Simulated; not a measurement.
# HfC2, HSE06: a self-consistent calculation at fixed positions

Program: an electronic-structure code (development build), plane waves with its own PAW datasets. The cell is a known structure type with other elements put in, at an estimated volume. It was generated, and needn't be a real material.

## Input

Lengths are in Å, energies in eV and positions fractional. Keys for the starting density, mixing and convergence are left out.

```yaml
crystal:
  lattice:
    - [0.0, 2.570448, 2.570448]
    - [2.570448, 0.0, 2.570448]
    - [2.570448, 2.570448, 0.0]
  atoms:
    - { symbol: Hf, position: [0.0, 0.0, 0.0] }
    - { symbol: C, position: [0.25, 0.25, 0.25] }
    - { symbol: C, position: [0.75, 0.75, 0.75] }
kpoints:
  mp_grid: { grid: [4, 4, 4], shift: [0, 0, 0] }
magnetization:
  spin_polarized: false
scf:
  occupations: { method: gaussian, width: 0.2852 }
hamiltonian:
  pseudopotentials: { kind: paw }
  xc: hse06
basis:
  ecutwfc: 420
```

## Result

The hybrid ran on the mesh above. Its free energy and density were then corrected to a 6×6×6 mesh, by adding the change that a PBE run showed between the two meshes.

- Free energy: -16218.7811 eV per cell, -5406.2604 eV per atom (its zero depends on the PAW datasets)
- Valence electrons: 34
- k-points at the start of the run: 8
- Spin: not polarised

Electrons near each atom are the smooth valence density's integral over a sphere (radii in Å: Hf 1.40, C 1.06). The spheres may overlap, only waves up to 11 Å⁻¹ are summed, and the values aren't ionic charges.

| Atom | Electrons |
|---|---|
| Hf 1 | 24.55 |
| C 2 | 3.70 |
| C 3 | 3.70 |

Long-wave Fourier components of the smooth valence density, as its integral over the cell times exp(-iG·r), in electrons:

| h k l | d, Å | Re | Im |
|---|---|---|---|
| 0 0 1 | 2.968 | 17.2 | 0.00 |
| 0 1 0 | 2.968 | 17.2 | 0.00 |
| 1 0 0 | 2.968 | 17.2 | 0.00 |
| 1 1 1 | 2.968 | 17.2 | 0.00 |
| 0 1 1 | 2.570 | 11.7 | 0.00 |
| 1 0 1 | 2.570 | 11.7 | 0.00 |
| 1 1 0 | 2.570 | 11.7 | 0.00 |
| 0 1 -1 | 1.818 | 12.5 | 0.00 |
| 1 0 -1 | 1.818 | 12.5 | 0.00 |
| 1 1 2 | 1.818 | 12.5 | 0.00 |
| 1 2 1 | 1.818 | 12.5 | 0.00 |
| 1 -1 0 | 1.818 | 12.5 | 0.00 |
| 2 1 1 | 1.818 | 12.5 | 0.00 |
| 0 1 2 | 1.550 | 8.31 | 0.00 |

This state isn't known to be the ground state.
